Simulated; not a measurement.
# CaO, r2SCAN: a self-consistent calculation at fixed positions

Program: an electronic-structure code (development build), plane waves with its own PAW datasets. The cell matches entry 9006739 of the Crystallography Open Database, at 1.037 times its volume per atom.

## Input

Lengths are in Å, energies in eV and positions fractional. Keys for the starting density, mixing and convergence are left out.

```yaml
crystal:
  lattice:
    - [0.0, 2.51245941, 2.51245941]
    - [2.51245941, 0.0, 2.51245941]
    - [2.51245941, 2.51245941, 0.0]
  atoms:
    - { symbol: Ca, position: [0.0, 0.0, 0.0] }
    - { symbol: O, position: [0.5, 0.5, 0.5] }
kpoints:
  mp_grid: { grid: [6, 6, 6], shift: [0.0, 0.0, 0.0] }
magnetization:
  spin_polarized: false
scf:
  occupations: { method: gaussian, width: 0.024 }
  lower_state_search: "off"
hamiltonian:
  pseudopotentials: { kind: paw }
  xc: r2scan
basis:
  ecutwfc: 500
```

## Result

- Free energy: -2393.9159 eV per cell, -1196.9579 eV per atom (its zero depends on the PAW datasets)
- Energy extrapolated to zero smearing: -2393.9159 eV per cell
- Valence electrons: 16
- k-points at the start of the run: 16
- Spin: not polarised

Electrons near each atom are the smooth valence density's integral over a sphere (radii in Å: Ca 1.40, O 0.95). The spheres may overlap, only waves up to 11 Å⁻¹ are summed, and the values aren't ionic charges.

| Atom | Electrons |
|---|---|
| Ca 1 | 8.46 |
| O 2 | 5.63 |

Long-wave Fourier components of the smooth valence density, as its integral over the cell times exp(-iG·r), in electrons:

| h k l | d, Å | Re | Im |
|---|---|---|---|
| 0 0 1 | 2.901 | 0.97 | 0.00 |
| 0 1 0 | 2.901 | 0.97 | 0.00 |
| 1 0 0 | 2.901 | 0.97 | 0.00 |
| 1 1 1 | 2.901 | 0.97 | 0.00 |
| 0 1 1 | 2.513 | 8.80 | 0.00 |
| 1 0 1 | 2.513 | 8.80 | 0.00 |
| 1 1 0 | 2.513 | 8.80 | 0.00 |
| 0 1 -1 | 1.777 | 5.36 | 0.00 |
| 1 0 -1 | 1.777 | 5.36 | 0.00 |
| 1 1 2 | 1.777 | 5.36 | 0.00 |
| 1 2 1 | 1.777 | 5.36 | 0.00 |
| 1 -1 0 | 1.777 | 5.36 | 0.00 |
| 2 1 1 | 1.777 | 5.36 | 0.00 |
| 0 1 2 | 1.515 | 0.30 | 0.00 |

This state isn't known to be the ground state.
